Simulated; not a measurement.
# K2Au8Sn4, PBE: a self-consistent calculation at fixed positions

Program: an electronic-structure code (development build), plane waves with its own PAW datasets. The cell is strained, with displaced atoms. It was generated, and needn't be a real material.

## Input

Lengths are in Å, energies in eV and positions fractional. Keys for the starting density, mixing and convergence are left out.

```yaml
crystal:
  lattice:
    - [-4.351761, 4.553307, 4.094864]
    - [4.478988, -4.451147, 4.121981]
    - [4.325671, 4.425057, -3.984347]
  atoms:
    - { symbol: K, position: [0.507471, 0.000497, 0.508258] }
    - { symbol: K, position: [0.998463, 0.483036, 0.487412] }
    - { symbol: Au, position: [0.245793, 0.238241, 0.312573] }
    - { symbol: Au, position: [0.768657, 0.069842, 0.011515] }
    - { symbol: Au, position: [0.919489, 0.939584, 0.699916] }
    - { symbol: Au, position: [0.070096, 0.762892, 0.997098] }
    - { symbol: Au, position: [0.726836, 0.430216, 0.998776] }
    - { symbol: Au, position: [0.254959, 0.245176, 0.67787] }
    - { symbol: Au, position: [0.436317, 0.726356, 0.002044] }
    - { symbol: Au, position: [0.560885, 0.572919, 0.29764] }
    - { symbol: Sn, position: [0.619534, 0.621563, 0.714416] }
    - { symbol: Sn, position: [0.403752, 0.097577, 0.002525] }
    - { symbol: Sn, position: [0.891543, 0.903081, 0.282847] }
    - { symbol: Sn, position: [0.10583, 0.404985, 0.003447] }
kpoints:
  mp_grid: { grid: [3, 3, 3], shift: [0.5, 0.0, 0.5] }
magnetization:
  spin_polarized: false
scf:
  occupations: { method: fermi_dirac }
  lower_state_search: "off"
hamiltonian:
  pseudopotentials: { kind: paw }
  xc: pbe
basis:
  ecutwfc: 420
```

## Result

- Free energy: -132370.0665 eV per cell, -9455.0048 eV per atom (its zero depends on the PAW datasets)
- Energy extrapolated to zero smearing: -132370.0068 eV per cell
- Valence electrons: 226
- k-points at the start of the run: 14
- Spin: not polarised

Electrons near each atom are the smooth valence density's integral over a sphere (radii in Å: K 1.40, Au 1.40, Sn 1.40). The spheres may overlap, only waves up to 11 Å⁻¹ are summed, and the values aren't ionic charges.

| Atom | Electrons |
|---|---|
| K 1 | 7.86 |
| K 2 | 7.86 |
| Au 3 | 17.92 |
| Au 4 | 17.93 |
| Au 5 | 17.91 |
| Au 6 | 17.89 |
| Au 7 | 17.88 |
| Au 8 | 17.89 |
| Au 9 | 17.92 |
| Au 10 | 17.90 |
| Sn 11 | 12.28 |
| Sn 12 | 12.26 |
| Sn 13 | 12.29 |
| Sn 14 | 12.26 |

Long-wave Fourier components of the smooth valence density, as its integral over the cell times exp(-iG·r), in electrons:

| h k l | d, Å | Re | Im |
|---|---|---|---|
| 1 -1 0 | 6.305 | 48.2 | 4.22 |
| 0 0 1 | 6.264 | 47.3 | -2.19 |
| 1 0 0 | 6.135 | -1.59 | 2.36 |
| 0 1 0 | 6.100 | 2.26 | -0.14 |
| 0 1 -1 | 5.985 | -1.08 | 2.30 |
| 1 0 -1 | 5.913 | 0.87 | 1.35 |
| 1 -1 1 | 4.488 | -36.4 | -0.86 |
| 1 -1 -1 | 4.401 | -39.6 | -0.93 |
| 1 1 -1 | 4.106 | 31.0 | 4.40 |
| 1 0 1 | 3.639 | -2.34 | 17.4 |
| 2 -1 0 | 3.614 | -4.05 | -9.19 |
| 0 1 1 | 3.608 | -3.15 | 19.2 |
| 1 -2 0 | 3.592 | 5.47 | 11.1 |
| 1 -2 1 | 3.591 | -3.08 | 10.6 |

This state isn't known to be the ground state.
